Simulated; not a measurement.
# Ge4N6Na2, PBE: a self-consistent calculation at fixed positions

Program: an electronic-structure code (development build), plane waves with its own PAW datasets. The cell is a known structure type with other elements put in, then strained and with its atoms displaced. It was generated, and needn't be a real material.

## Input

Lengths are in Å, energies in eV and positions fractional. Keys for the starting density, mixing and convergence are left out.

```yaml
crystal:
  lattice:
    - [4.82093, 2.783468, -0.00664]
    - [4.833011, -2.804258, 0.001521]
    - [0.002637, 0.007236, -4.970898]
  atoms:
    - { symbol: Ge, position: [0.043674, 0.305581, 0.996271] }
    - { symbol: Ge, position: [0.973744, 0.687454, 0.505814] }
    - { symbol: Ge, position: [0.685388, 0.954692, 0.982564] }
    - { symbol: Ge, position: [0.327731, 0.024559, 0.451126] }
    - { symbol: "N", position: [0.096481, 0.357532, 0.607687] }
    - { symbol: "N", position: [0.958581, 0.62815, 0.147757] }
    - { symbol: "N", position: [0.604393, 0.946686, 0.602716] }
    - { symbol: "N", position: [0.380305, 0.070027, 0.140047] }
    - { symbol: "N", position: [0.213116, 0.788496, 0.51577] }
    - { symbol: "N", position: [0.80592, 0.201771, 0.024806] }
    - { symbol: Na, position: [0.341746, 0.644063, 0.011986] }
    - { symbol: Na, position: [0.680299, 0.351886, 0.545105] }
kpoints:
  mp_grid: { grid: [4, 4, 4], shift: [0.5, 0.0, 0.0] }
magnetization:
  spin_polarized: false
scf:
  occupations: { method: fermi_dirac }
  lower_state_search: "off"
hamiltonian:
  pseudopotentials: { kind: paw }
  xc: pbe
basis:
  ecutwfc: 420
```

## Result

- Free energy: -22453.3172 eV per cell, -1871.1098 eV per atom (its zero depends on the PAW datasets)
- Energy extrapolated to zero smearing: -22453.3172 eV per cell
- Valence electrons: 104
- k-points at the start of the run: 32
- Spin: not polarised

Electrons near each atom are the smooth valence density's integral over a sphere (radii in Å: Ge 1.40, N 1.02, Na 1.40). The spheres may overlap, only waves up to 11 Å⁻¹ are summed, and the values aren't ionic charges.

| Atom | Electrons |
|---|---|
| Ge 1 | 14.69 |
| Ge 2 | 15.09 |
| Ge 3 | 14.56 |
| Ge 4 | 15.99 |
| N 5 | 5.27 |
| N 6 | 5.24 |
| N 7 | 5.38 |
| N 8 | 5.61 |
| N 9 | 5.24 |
| N 10 | 5.16 |
| Na 11 | 8.49 |
| Na 12 | 8.46 |

Long-wave Fourier components of the smooth valence density, as the integral over the cell of the density times exp(-iG·r), in electrons:

| h k l | d, Å | Re | Im |
|---|---|---|---|
| 0 0 1 | 4.971 | -0.87 | -1.73 |
| 0 1 0 | 4.845 | 9.59 | 0.54 |
| 1 0 0 | 4.827 | 8.92 | -2.21 |
| 1 1 0 | 4.827 | -19.4 | 0.04 |
| 0 1 -1 | 3.473 | -2.20 | -6.31 |
| 1 0 1 | 3.468 | -6.12 | 8.00 |
| 0 1 1 | 3.466 | 2.31 | -12.3 |
| 1 1 1 | 3.465 | -1.72 | 3.77 |
| 1 1 -1 | 3.461 | 3.02 | -2.12 |
| 1 0 -1 | 3.458 | 6.56 | 7.41 |
| 1 -1 0 | 2.794 | -22.7 | 1.64 |
| 1 2 0 | 2.794 | -36.9 | -0.52 |
| 2 1 0 | 2.783 | -26.5 | 3.77 |
| 0 0 2 | 2.485 | 49.4 | -10.8 |

This state isn't known to be the ground state.
